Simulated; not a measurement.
# O8F8Sb7In, r2SCAN: a self-consistent calculation at fixed positions

Program: an electronic-structure code (development build), plane waves with its own PAW datasets. The cell is a crystal's, with a point defect. It was generated, and needn't be a real material.

## Input

Lengths are in Å, energies in eV and positions fractional. Keys for the starting density, mixing and convergence are left out.

```yaml
crystal:
  lattice:
    - [8.940533, -0.03318, -0.003905]
    - [-0.030656, 8.057652, -0.100867]
    - [-0.002413, -0.067462, 5.407862]
  atoms:
    - { symbol: O, position: [0.056286, 0.376261, 0.074987] }
    - { symbol: O, position: [0.056679, 0.882724, 0.087815] }
    - { symbol: O, position: [0.44936, 0.131019, 0.603618] }
    - { symbol: O, position: [0.445227, 0.625857, 0.590697] }
    - { symbol: O, position: [0.553848, 0.369523, 0.40872] }
    - { symbol: O, position: [0.555072, 0.875411, 0.40386] }
    - { symbol: O, position: [0.948741, 0.121057, 0.917201] }
    - { symbol: O, position: [0.942586, 0.619783, 0.910657] }
    - { symbol: F, position: [0.268799, 0.129619, 0.045277] }
    - { symbol: F, position: [0.263224, 0.626171, 0.043735] }
    - { symbol: F, position: [0.227062, 0.380109, 0.549626] }
    - { symbol: F, position: [0.232735, 0.875674, 0.552888] }
    - { symbol: F, position: [0.765956, 0.124469, 0.451547] }
    - { symbol: F, position: [0.770254, 0.617143, 0.453788] }
    - { symbol: F, position: [0.738724, 0.370424, 0.95413] }
    - { symbol: F, position: [0.732199, 0.868968, 0.955096] }
    - { symbol: Sb, position: [0.0666, 0.12481, 0.203513] }
    - { symbol: Sb, position: [0.076517, 0.62174, 0.21973] }
    - { symbol: In, position: [0.425999, 0.378033, 0.701371] }
    - { symbol: Sb, position: [0.428606, 0.870835, 0.716188] }
    - { symbol: Sb, position: [0.573013, 0.118703, 0.28397] }
    - { symbol: Sb, position: [0.57416, 0.62604, 0.285392] }
    - { symbol: Sb, position: [0.927837, 0.365128, 0.786381] }
    - { symbol: Sb, position: [0.932113, 0.879617, 0.791168] }
kpoints:
  mp_grid: { grid: [2, 3, 4], shift: [0.0, 0.0, 0.0] }
magnetization:
  spin_polarized: false
scf:
  occupations: { method: fermi_dirac }
  lower_state_search: "off"
hamiltonian:
  pseudopotentials: { kind: paw }
  xc: r2scan
basis:
  ecutwfc: 500
```

## Result

- Free energy: -62132.3345 eV per cell, -2588.8473 eV per atom (its zero depends on the PAW datasets)
- Energy extrapolated to zero smearing: -62132.3345 eV per cell
- Valence electrons: 222
- k-points at the start of the run: 14
- Spin: not polarised

Electrons near each atom are the smooth valence density's integral over a sphere (radii in Å: O 0.95, F 0.96, Sb 1.40, In 1.40). The spheres may overlap, only waves up to 11 Å⁻¹ are summed, and the values aren't ionic charges.

| Atom | Electrons |
|---|---|
| O 1 | 5.84 |
| O 2 | 5.84 |
| O 3 | 5.75 |
| O 4 | 5.80 |
| O 5 | 5.80 |
| O 6 | 5.81 |
| O 7 | 5.92 |
| O 8 | 5.76 |
| F 9 | 6.73 |
| F 10 | 6.76 |
| F 11 | 6.75 |
| F 12 | 6.75 |
| F 13 | 6.75 |
| F 14 | 6.73 |
| F 15 | 6.77 |
| F 16 | 6.74 |
| Sb 17 | 13.51 |
| Sb 18 | 13.21 |
| In 19 | 11.77 |
| Sb 20 | 13.24 |
| Sb 21 | 13.27 |
| Sb 22 | 13.21 |
| Sb 23 | 13.43 |
| Sb 24 | 13.32 |

Long-wave Fourier components of the smooth valence density, as its integral over the cell times exp(-iG·r), in electrons:

| h k l | d, Å | Re | Im |
|---|---|---|---|
| 1 0 0 | 8.940 | 2.61 | 0.74 |
| 0 1 0 | 8.056 | 1.67 | 0.42 |
| 1 -1 0 | 6.007 | -2.34 | 3.34 |
| 1 1 0 | 5.962 | 0.55 | -2.34 |
| 0 0 1 | 5.407 | 1.45 | -0.97 |
| 1 0 -1 | 4.628 | 46.7 | -2.00 |
| 1 0 1 | 4.624 | 48.5 | 1.74 |
| 0 1 -1 | 4.542 | 2.71 | -1.60 |
| 2 0 0 | 4.470 | 38.3 | -2.22 |
| 0 1 1 | 4.438 | 1.88 | 0.51 |
| 1 -1 1 | 4.055 | 0.56 | -0.19 |
| 1 1 -1 | 4.044 | -2.69 | -2.33 |
| 0 2 0 | 4.028 | 0.44 | -1.60 |
| 1 -1 -1 | 3.983 | 1.43 | 1.89 |

This state isn't known to be the ground state.
